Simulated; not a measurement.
# S4Nb2In2, r2SCAN with spin-orbit coupling: a self-consistent calculation at fixed positions

Program: an electronic-structure code (development build), plane waves with its own PAW datasets. The cell is a known structure type with other elements put in, at an estimated volume. It was generated, and needn't be a real material.

## Input

Lengths are in Å, energies in eV and positions fractional. Keys for the starting density, mixing and convergence are left out.

```yaml
crystal:
  lattice:
    - [3.698647, 0.0, 0.0]
    - [-1.849324, 3.203125, 0.0]
    - [0.0, 0.0, 14.36968]
  atoms:
    - { symbol: S, position: [0.3333, 0.6667, 0.595] }
    - { symbol: S, position: [0.6666, 0.3333, 0.095] }
    - { symbol: S, position: [0.3333, 0.6667, 0.905] }
    - { symbol: S, position: [0.6667, 0.3334, 0.405] }
    - { symbol: Nb, position: [0.3333, 0.6667, 0.25] }
    - { symbol: Nb, position: [0.6666, 0.3333, 0.75] }
    - { symbol: In, position: [0.0, 0.0, 0.0] }
    - { symbol: In, position: [0.0, 0.0, 0.5] }
kpoints:
  mp_grid: { grid: [6, 6, 2], shift: [0.0, 0.0, 0.0] }
magnetization:
  noncollinear: true
  spin_orbit: true
scf:
  occupations: { method: fermi_dirac, width: 0.0165 }
hamiltonian:
  pseudopotentials: { kind: paw_fr }
  xc: r2scan
basis:
  ecutwfc: 500
```

## Result

- Free energy: -23942.0334 eV per cell, -2992.7542 eV per atom (its zero depends on the PAW datasets)
- Energy extrapolated to zero smearing: -23942.0317 eV per cell
- Valence electrons: 76
- k-points at the start of the run: 40
- Spin: spinor wavefunctions, with every site's spin moment under 0.01 μB

Electrons near each atom are the smooth valence density's integral over a sphere (radii in Å: S 1.32, Nb 1.40, In 1.40). The spheres may overlap, only waves up to 11 Å⁻¹ are summed, and the values aren't ionic charges.

| Atom | Electrons |
|---|---|
| S 1 | 5.43 |
| S 2 | 5.43 |
| S 3 | 5.43 |
| S 4 | 5.43 |
| Nb 5 | 10.80 |
| Nb 6 | 10.80 |
| In 7 | 11.63 |
| In 8 | 11.63 |

Long-wave Fourier components of the smooth valence density, as its integral over the cell times exp(-iG·r), in electrons:

| h k l | d, Å | Re | Im |
|---|---|---|---|
| 0 0 2 | 7.185 | 8.02 | 0.00 |
| 0 0 4 | 3.592 | 23.5 | 0.00 |
| 0 1 0 | 3.203 | 3.05 | 0.00 |
| 1 -1 0 | 3.203 | 3.05 | 0.00 |
| 1 0 0 | 3.203 | 3.05 | 0.00 |
| 0 1 1 | 3.126 | 6.56 | 0.00 |
| 0 1 -1 | 3.126 | -6.55 | 0.00 |
| 1 -1 1 | 3.126 | 6.55 | 0.00 |
| 1 -1 -1 | 3.126 | -6.55 | 0.00 |
| 1 0 1 | 3.126 | -6.55 | 0.00 |
| 1 0 -1 | 3.126 | 6.55 | 0.00 |
| 0 1 2 | 2.926 | 19.2 | 0.00 |
| 0 1 -2 | 2.926 | 19.2 | 0.00 |
| 1 -1 2 | 2.926 | 19.2 | 0.00 |

A later search on this cell and these settings reached a lower state, so the state above isn't the ground state.
